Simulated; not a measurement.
# Se4Mo2, PBE: a self-consistent calculation at fixed positions

Program: an electronic-structure code (development build), plane waves with its own PAW datasets. The cell is strained, with displaced atoms. It was generated, and needn't be a real material.

## Input

Lengths are in Å, energies in eV and positions fractional. Keys for the starting density, mixing and convergence are left out.

```yaml
crystal:
  lattice:
    - [1.583626, 2.772589, -0.015044]
    - [-1.73707, 2.86118, -0.03489]
    - [0.077864, -0.113107, 12.573536]
  atoms:
    - { symbol: Se, position: [0.418352, 0.261451, 0.615372] }
    - { symbol: Se, position: [0.576809, 0.788113, 0.125126] }
    - { symbol: Se, position: [0.282126, 0.28778, 0.849216] }
    - { symbol: Se, position: [0.658551, 0.61663, 0.402728] }
    - { symbol: Mo, position: [0.371701, 0.32886, 0.271128] }
    - { symbol: Mo, position: [0.750876, 0.553954, 0.735536] }
kpoints:
  mp_grid: { grid: [6, 6, 2], shift: [0.5, 0.0, 0.5] }
magnetization:
  spin_polarized: false
scf:
  occupations: { method: fermi_dirac }
  lower_state_search: "off"
hamiltonian:
  pseudopotentials: { kind: paw }
  xc: pbe
basis:
  ecutwfc: 420
```

## Result

- Free energy: -31788.4433 eV per cell, -5298.0739 eV per atom (its zero depends on the PAW datasets)
- Energy extrapolated to zero smearing: -31788.4351 eV per cell
- Valence electrons: 92
- k-points at the start of the run: 36
- Spin: not polarised

Electrons near each atom are the smooth valence density's integral over a sphere (radii in Å: Se 1.40, Mo 1.40). The spheres may overlap, only waves up to 11 Å⁻¹ are summed, and the values aren't ionic charges.

| Atom | Electrons |
|---|---|
| Se 1 | 15.44 |
| Se 2 | 15.03 |
| Se 3 | 15.72 |
| Se 4 | 15.27 |
| Mo 5 | 12.79 |
| Mo 6 | 13.50 |

Long-wave Fourier components of the smooth valence density, as its integral over the cell times exp(-iG·r), in electrons:

| h k l | d, Å | Re | Im |
|---|---|---|---|
| 0 0 1 | 12.571 | -7.31 | 3.07 |
| 0 0 2 | 6.286 | -21.3 | -0.53 |
| 0 0 3 | 4.191 | -4.12 | -7.57 |
| 0 0 4 | 3.143 | -25.0 | -3.40 |
| 0 1 0 | 2.927 | -19.5 | -7.69 |
| 0 1 -1 | 2.863 | -9.41 | 7.28 |
| 0 1 1 | 2.839 | 26.1 | 0.67 |
| 1 1 0 | 2.813 | -27.1 | -4.21 |
| 1 0 0 | 2.792 | -30.8 | 0.30 |
| 1 1 -1 | 2.756 | 2.64 | 3.23 |
| 1 1 1 | 2.736 | -12.8 | -6.82 |
| 1 0 1 | 2.727 | 12.1 | 1.07 |
| 1 0 -1 | 2.725 | -3.55 | -12.5 |
| 0 1 -2 | 2.673 | 2.79 | 18.3 |

This state isn't known to be the ground state.
